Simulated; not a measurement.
# Cl6Ag2Re, PBE: a self-consistent calculation at fixed positions

Program: an electronic-structure code (development build), plane waves with its own PAW datasets. The cell is a crystal's, with a point defect. It was generated, and needn't be a real material.

## Input

Lengths are in Å, energies in eV and positions fractional. Keys for the starting density, mixing and convergence are left out.

```yaml
crystal:
  lattice:
    - [6.607778, 0.001358, 0.013525]
    - [-3.302713, 5.721044, -0.015429]
    - [-3.292022, 1.898072, 5.562893]
  atoms:
    - { symbol: Cl, position: [0.498848, 0.492383, 0.518722] }
    - { symbol: Ag, position: [0.761527, 0.259026, 0.274335] }
    - { symbol: Ag, position: [0.234854, 0.766674, 0.673705] }
    - { symbol: Cl, position: [0.360152, 0.238976, 0.245191] }
    - { symbol: Cl, position: [0.739563, 0.831601, 0.272981] }
    - { symbol: Re, position: [0.184357, 0.631386, 0.270894] }
    - { symbol: Cl, position: [0.618481, 0.716491, 0.769661] }
    - { symbol: Cl, position: [0.244224, 0.140738, 0.719304] }
    - { symbol: Cl, position: [0.861067, 0.380133, 0.749216] }
kpoints:
  mp_grid: { grid: [4, 4, 3], shift: [0.5, 0.5, 0.0] }
magnetization:
  spin_polarized: false
scf:
  occupations: { method: methfessel_paxton, width: 0.0595 }
  lower_state_search: "off"
hamiltonian:
  pseudopotentials: { kind: paw }
  xc: pbe
total_charge: 1
basis:
  ecutwfc: 420
```

## Result

- Free energy: -32524.8733 eV per cell, -3613.8748 eV per atom (its zero depends on the PAW datasets)
- Energy extrapolated to zero smearing: -32524.8731 eV per cell
- Valence electrons: 94
- k-points at the start of the run: 24
- Spin: not polarised

Electrons near each atom are the smooth valence density's integral over a sphere (radii in Å: Cl 1.28, Ag 1.40, Re 1.40). The spheres may overlap, only waves up to 11 Å⁻¹ are summed, and the values aren't ionic charges.

| Atom | Electrons |
|---|---|
| Cl 1 | 6.28 |
| Ag 2 | 17.82 |
| Ag 3 | 17.84 |
| Cl 4 | 6.06 |
| Cl 5 | 6.05 |
| Re 6 | 13.11 |
| Cl 7 | 6.10 |
| Cl 8 | 6.07 |
| Cl 9 | 6.12 |

Long-wave Fourier components of the smooth valence density, as its integral over the cell times exp(-iG·r), in electrons:

| h k l | d, Å | Re | Im |
|---|---|---|---|
| 0 0 1 | 5.572 | -18.3 | -7.42 |
| 0 1 0 | 5.418 | -11.4 | 4.94 |
| 1 0 0 | 5.418 | -2.12 | -7.18 |
| 1 -1 -1 | 5.405 | -1.71 | -6.69 |
| 1 -1 0 | 4.732 | -25.4 | -0.75 |
| 1 0 -1 | 4.718 | -15.0 | 8.23 |
| 0 1 1 | 4.715 | -15.2 | -0.37 |
| 0 1 -1 | 3.380 | 20.7 | -8.81 |
| 1 0 1 | 3.378 | 18.2 | 4.70 |
| 1 -1 -2 | 3.367 | 29.7 | -4.63 |
| 1 1 0 | 3.304 | 22.5 | 0.47 |
| 2 -1 -1 | 3.304 | 13.2 | -0.86 |
| 1 -2 -1 | 3.303 | 18.1 | 5.43 |
| 1 -1 1 | 2.893 | 9.81 | 7.04 |

This state isn't known to be the ground state.
